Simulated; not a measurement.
# In4Eu2, a composed functional: a self-consistent calculation at fixed positions

Program: an electronic-structure code (development build), plane waves with its own PAW datasets. The cell matches entry 1524594 of the Crystallography Open Database, at 0.971 times its volume per atom.

## Input

Lengths are in Å, energies in eV and positions fractional. Keys for the starting density, mixing and convergence are left out.

```yaml
crystal:
  lattice:
    - [4.92594775, 0.0, 0.0]
    - [-2.46297387, 4.26599947, 0.0]
    - [0.0, 0.0, 7.79141364]
  atoms:
    - { symbol: In, position: [0.3333, 0.6667, 0.454], spin: 0.0 }
    - { symbol: In, position: [0.6666, 0.3333, 0.954], spin: 0.0 }
    - { symbol: In, position: [0.3333, 0.6667, 0.046], spin: 0.0 }
    - { symbol: In, position: [0.6667, 0.3334, 0.546], spin: 0.0 }
    - { symbol: Eu, position: [0.0, 0.0, 0.25], spin: 7.0 }
    - { symbol: Eu, position: [0.0, 0.0, 0.75], spin: 7.0 }
kpoints:
  mp_grid: { grid: [3, 3, 1], shift: [0, 0, 0] }
magnetization:
  spin_polarized: true
scf:
  occupations: { method: fermi_dirac }
hamiltonian:
  pseudopotentials: { kind: paw }
  xc: { preset: r2scan0, exx: 0.18 }
basis:
  ecutwfc: 500
```

## Result

The hybrid ran on the mesh above. Its free energy and density were then corrected to a 4×4×3 mesh, by adding the change that an r2SCAN run showed between the two meshes.

- Free energy: -40007.7576 eV per cell, -6667.9596 eV per atom (its zero depends on the PAW datasets)
- Valence electrons: 86
- k-points at the start of the run: 4
- Spin: collinear
- Total spin moment of the cell: about 14.2 μB

Electrons near each atom are the smooth valence density's integral over a sphere (radii in Å: In 1.40, Eu 1.40). The spheres may overlap, only waves up to 11 Å⁻¹ are summed, and the values aren't ionic charges. The spin moments are the program's own, from other spheres that don't overlap.

| Atom | Electrons | Spin moment, μB |
|---|---|---|
| In 1 | 11.55 | -0.01 |
| In 2 | 11.55 | -0.01 |
| In 3 | 11.55 | -0.01 |
| In 4 | 11.55 | -0.01 |
| Eu 5 | 14.88 | 7.01 |
| Eu 6 | 14.88 | 7.01 |

Long-wave Fourier components of the smooth valence density, as its integral over the cell times exp(-iG·r), in electrons:

| h k l | d, Å | Re | Im |
|---|---|---|---|
| 1 0 0 | 4.266 | 5.44 | 0.00 |
| 0 1 0 | 4.266 | 5.44 | 0.00 |
| 1 -1 0 | 4.266 | 5.43 | -0.01 |
| 0 0 2 | 3.896 | 7.22 | 0.00 |
| 1 0 1 | 3.742 | -8.95 | 0.00 |
| 1 0 -1 | 3.742 | 8.94 | 0.00 |
| 0 1 1 | 3.742 | 8.95 | 0.00 |
| 0 1 -1 | 3.742 | -8.94 | 0.00 |
| 1 -1 1 | 3.742 | 8.94 | 0.00 |
| 1 -1 -1 | 3.742 | -8.94 | 0.00 |
| 0 1 2 | 2.877 | -31.0 | 0.00 |
| 0 1 -2 | 2.877 | -31.0 | 0.00 |
| 1 0 2 | 2.877 | -31.0 | 0.00 |
| 1 0 -2 | 2.877 | -31.0 | 0.00 |

This state isn't known to be the ground state.
